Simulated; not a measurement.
# Nd2Cu2Ga6, PBE: a self-consistent calculation at fixed positions

Program: an electronic-structure code (development build), plane waves with its own PAW datasets. The cell matches entry 4344618 of the Crystallography Open Database, at 0.983 times its volume per atom.

## Input

Lengths are in Å, energies in eV and positions fractional. Keys for the starting density, mixing and convergence are left out.

```yaml
crystal:
  lattice:
    - [0.0, 0.0, 10.34851433]
    - [-4.16694477, 4.16694477, 0.0]
    - [2.08347238, 2.08347238, -5.17425716]
  atoms:
    - { symbol: Nd, position: [0.0691, 0.5, 0.0], spin: 3.0 }
    - { symbol: Nd, position: [0.5691, 0.0, 0.0], spin: -3.0 }
    - { symbol: Cu, position: [0.1834, 0.0, 0.0], spin: 1.0 }
    - { symbol: Cu, position: [0.6834, 0.5, 0.0], spin: -1.0 }
    - { symbol: Ga, position: [0.4558, 0.5, 0.0], spin: 0.0 }
    - { symbol: Ga, position: [0.9558, 0.0, 0.0], spin: 0.0 }
    - { symbol: Ga, position: [0.0697, 0.75, 0.5], spin: 0.0 }
    - { symbol: Ga, position: [0.5697, 0.25, 0.5], spin: 0.0 }
    - { symbol: Ga, position: [0.0697, 0.25, 0.5], spin: 0.0 }
    - { symbol: Ga, position: [0.5697, 0.75, 0.5], spin: 0.0 }
kpoints:
  mp_grid: { grid: [4, 3, 6], shift: [0.0, 0.5, 0.0] }
magnetization:
  spin_polarized: true
scf:
  occupations: { method: fermi_dirac }
hamiltonian:
  pseudopotentials: { kind: paw }
  xc: pbe
basis:
  ecutwfc: 420
```

## Result

- Free energy: -50615.0638 eV per cell, -5061.5064 eV per atom (its zero depends on the PAW datasets)
- Energy extrapolated to zero smearing: -50614.9225 eV per cell
- Valence electrons: 144
- k-points at the start of the run: 38 (the crystal's symmetry wasn't imposed)
- Spin: collinear
- Total spin moment of the cell: about 0.0 μB

Electrons near each atom are the smooth valence density's integral over a sphere (radii in Å: Nd 1.40, Cu 1.40, Ga 1.40). The spheres may overlap, only waves up to 11 Å⁻¹ are summed, and the values aren't ionic charges. The spin moments are the program's own, from other spheres that don't overlap.

| Atom | Electrons | Spin moment, μB |
|---|---|---|
| Nd 1 | 11.52 | 3.26 |
| Nd 2 | 11.52 | -3.26 |
| Cu 3 | 18.87 | 0.00 |
| Cu 4 | 18.87 | 0.00 |
| Ga 5 | 12.49 | 0.00 |
| Ga 6 | 12.49 | 0.00 |
| Ga 7 | 12.30 | 0.00 |
| Ga 8 | 12.30 | 0.00 |
| Ga 9 | 12.30 | 0.00 |
| Ga 10 | 12.30 | 0.00 |

Long-wave Fourier components of the smooth valence density, as the integral over the cell of the density times exp(-iG·r), in electrons:

| h k l | d, Å | Re | Im |
|---|---|---|---|
| 2 0 -1 | 5.174 | -19.2 | 4.90 |
| 1 1 0 | 3.865 | 17.3 | -16.5 |
| 1 -1 0 | 3.865 | 17.3 | -16.5 |
| 1 1 -1 | 3.865 | 17.3 | -16.5 |
| 1 -1 -1 | 3.865 | 17.3 | -16.5 |
| 0 2 0 | 2.946 | 23.5 | 0.00 |
| 0 0 1 | 2.946 | 23.5 | 0.00 |
| 3 1 -1 | 2.657 | -17.6 | 31.7 |
| 3 -1 -1 | 2.657 | -17.6 | 31.7 |
| 3 1 -2 | 2.657 | -17.6 | 31.7 |
| 3 -1 -2 | 2.657 | -17.6 | 31.7 |
| 4 0 -2 | 2.587 | -3.11 | -1.34 |
| 2 2 -1 | 2.560 | 24.0 | -44.5 |
| 2 -2 -1 | 2.560 | 24.0 | -44.5 |

This state isn't known to be the ground state. An open f shell has many self-consistent states, and a run often ends in a higher one.
